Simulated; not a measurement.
# Si2Ir2Nd, PBE: a self-consistent calculation at fixed positions

Program: an electronic-structure code (development build), plane waves with its own PAW datasets. The cell is strained, with displaced atoms. It was generated, and needn't be a real material.

## Input

Lengths are in Å, energies in eV and positions fractional. Keys for the starting density, mixing and convergence are left out.

```yaml
crystal:
  lattice:
    - [0.138712, 4.042201, -0.027008]
    - [4.113803, 0.138712, 0.029287]
    - [2.09, 2.123892, -4.955913]
  atoms:
    - { symbol: Si, position: [0.31911, 0.389453, 0.232918] }
    - { symbol: Si, position: [0.644752, 0.605306, 0.74418] }
    - { symbol: Ir, position: [0.791322, 0.250911, 0.446512] }
    - { symbol: Ir, position: [0.220374, 0.78994, 0.520799] }
    - { symbol: Nd, position: [0.97535, 0.918202, 0.998531] }
kpoints:
  mp_grid: { grid: [5, 5, 4], shift: [0.0, 0.5, 0.0] }
magnetization:
  spin_polarized: false
scf:
  occupations: { method: fermi_dirac }
  lower_state_search: "off"
hamiltonian:
  pseudopotentials: { kind: paw }
  xc: pbe
basis:
  ecutwfc: 420
```

## Result

- Free energy: -32474.0923 eV per cell, -6494.8185 eV per atom (its zero depends on the PAW datasets)
- Energy extrapolated to zero smearing: -32473.8234 eV per cell
- Valence electrons: 56
- k-points at the start of the run: 51
- Spin: not polarised

Electrons near each atom are the smooth valence density's integral over a sphere (radii in Å: Si 1.40, Ir 1.40, Nd 1.40). The spheres may overlap, only waves up to 11 Å⁻¹ are summed, and the values aren't ionic charges.

| Atom | Electrons |
|---|---|
| Si 1 | 4.66 |
| Si 2 | 4.10 |
| Ir 3 | 16.52 |
| Ir 4 | 16.42 |
| Nd 5 | 11.70 |

Long-wave Fourier components of the smooth valence density, as the integral over the cell of the density times exp(-iG·r), in electrons:

| h k l | d, Å | Re | Im |
|---|---|---|---|
| 0 0 1 | 4.956 | -16.3 | -2.67 |
| 0 1 0 | 3.814 | 7.41 | 3.78 |
| 0 1 1 | 3.773 | -3.52 | 4.28 |
| 1 0 1 | 3.756 | 5.41 | 0.80 |
| 1 0 0 | 3.719 | 11.7 | 0.86 |
| 1 1 1 | 2.981 | -12.5 | 5.80 |
| 1 -1 0 | 2.785 | -10.2 | -3.48 |
| 0 1 -1 | 2.594 | 7.31 | 2.08 |
| 1 0 2 | 2.574 | 1.63 | 0.36 |
| 0 1 2 | 2.555 | 14.6 | 3.49 |
| 1 1 0 | 2.555 | 20.1 | 0.39 |
| 1 1 2 | 2.554 | 19.7 | 3.89 |
| 1 0 -1 | 2.539 | -1.29 | 1.84 |
| 0 0 2 | 2.478 | 17.6 | 2.83 |

This state isn't known to be the ground state. Spin polarisation was switched off, and a magnetic state may lie much lower.
